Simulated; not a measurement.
# Sm2Pt6, PBE +U: a self-consistent calculation at fixed positions

Program: an electronic-structure code (development build), plane waves with its own PAW datasets. The cell matches entry 2310230 of the Crystallography Open Database, at 1.025 times its volume per atom.

## Input

Lengths are in Å, energies in eV and positions fractional. Keys for the starting density, mixing and convergence are left out.

```yaml
crystal:
  lattice:
    - [4.09679477, 4.09679477, 0.0]
    - [4.09679477, -4.09679477, 0.0]
    - [0.0, 0.0, 4.09679477]
  atoms:
    - { symbol: Sm, position: [0.0, 0.0, 0.0], spin: 5.0 }
    - { symbol: Sm, position: [0.5, 0.5, 0.0], spin: -5.0 }
    - { symbol: Pt, position: [0.25, 0.75, 0.5], spin: 0.0 }
    - { symbol: Pt, position: [0.75, 0.25, 0.5], spin: 0.0 }
    - { symbol: Pt, position: [0.25, 0.25, 0.5], spin: 0.0 }
    - { symbol: Pt, position: [0.75, 0.75, 0.5], spin: 0.0 }
    - { symbol: Pt, position: [0.0, 0.5, 0.0], spin: 0.0 }
    - { symbol: Pt, position: [0.5, 0.0, 0.0], spin: 0.0 }
kpoints:
  mp_grid: { grid: [3, 3, 5], shift: [0.0, 0.0, 0.0] }
magnetization:
  spin_polarized: true
scf:
  occupations: { method: fermi_dirac, width: 0.0292 }
hamiltonian:
  pseudopotentials: { kind: paw }
  xc: pbe
  hubbard:
    projectors: all-electron-ortho-atomic
    sites: [{ species: Sm, l: f, u_eff: 5.98 }]
basis:
  ecutwfc: 420
```

## Result

- Free energy: -91631.1026 eV per cell, -11453.8878 eV per atom (its zero depends on the PAW datasets)
- Energy extrapolated to zero smearing: -91631.0983 eV per cell
- Valence electrons: 140
- k-points at the start of the run: 9
- Spin: collinear
- Total spin moment of the cell: about 0.0 μB

Electrons near each atom are the smooth valence density's integral over a sphere (radii in Å: Sm 1.40, Pt 1.40). The spheres may overlap, only waves up to 11 Å⁻¹ are summed, and the values aren't ionic charges. The spin moments are the program's own, from other spheres that don't overlap.

| Atom | Electrons | Spin moment, μB |
|---|---|---|
| Sm 1 | 13.93 | 5.02 |
| Sm 2 | 13.93 | -5.02 |
| Pt 3 | 17.04 | 0.00 |
| Pt 4 | 17.04 | 0.00 |
| Pt 5 | 17.04 | 0.00 |
| Pt 6 | 17.04 | 0.00 |
| Pt 7 | 17.05 | 0.00 |
| Pt 8 | 17.05 | 0.00 |

Long-wave Fourier components of the smooth valence density, as its integral over the cell times exp(-iG·r), in electrons:

| h k l | d, Å | Re | Im |
|---|---|---|---|
| 0 0 1 | 4.097 | -4.99 | 0.00 |
| 1 1 0 | 4.097 | -4.99 | 0.00 |
| 1 -1 0 | 4.097 | -4.99 | 0.00 |
| 0 2 0 | 2.897 | -4.43 | 0.00 |
| 1 1 1 | 2.897 | -4.43 | 0.00 |
| 1 1 -1 | 2.897 | -4.43 | 0.00 |
| 1 -1 1 | 2.897 | -4.43 | 0.00 |
| 1 -1 -1 | 2.897 | -4.43 | 0.00 |
| 2 0 0 | 2.897 | -4.43 | 0.00 |
| 0 2 1 | 2.365 | 62.5 | 0.00 |
| 0 2 -1 | 2.365 | 62.5 | 0.00 |
| 2 0 1 | 2.365 | 62.5 | 0.00 |
| 2 0 -1 | 2.365 | 62.5 | 0.00 |
| 0 0 2 | 2.048 | 50.2 | 0.00 |

This state isn't known to be the ground state. An open f shell has many self-consistent states, and a run often ends in a higher one.
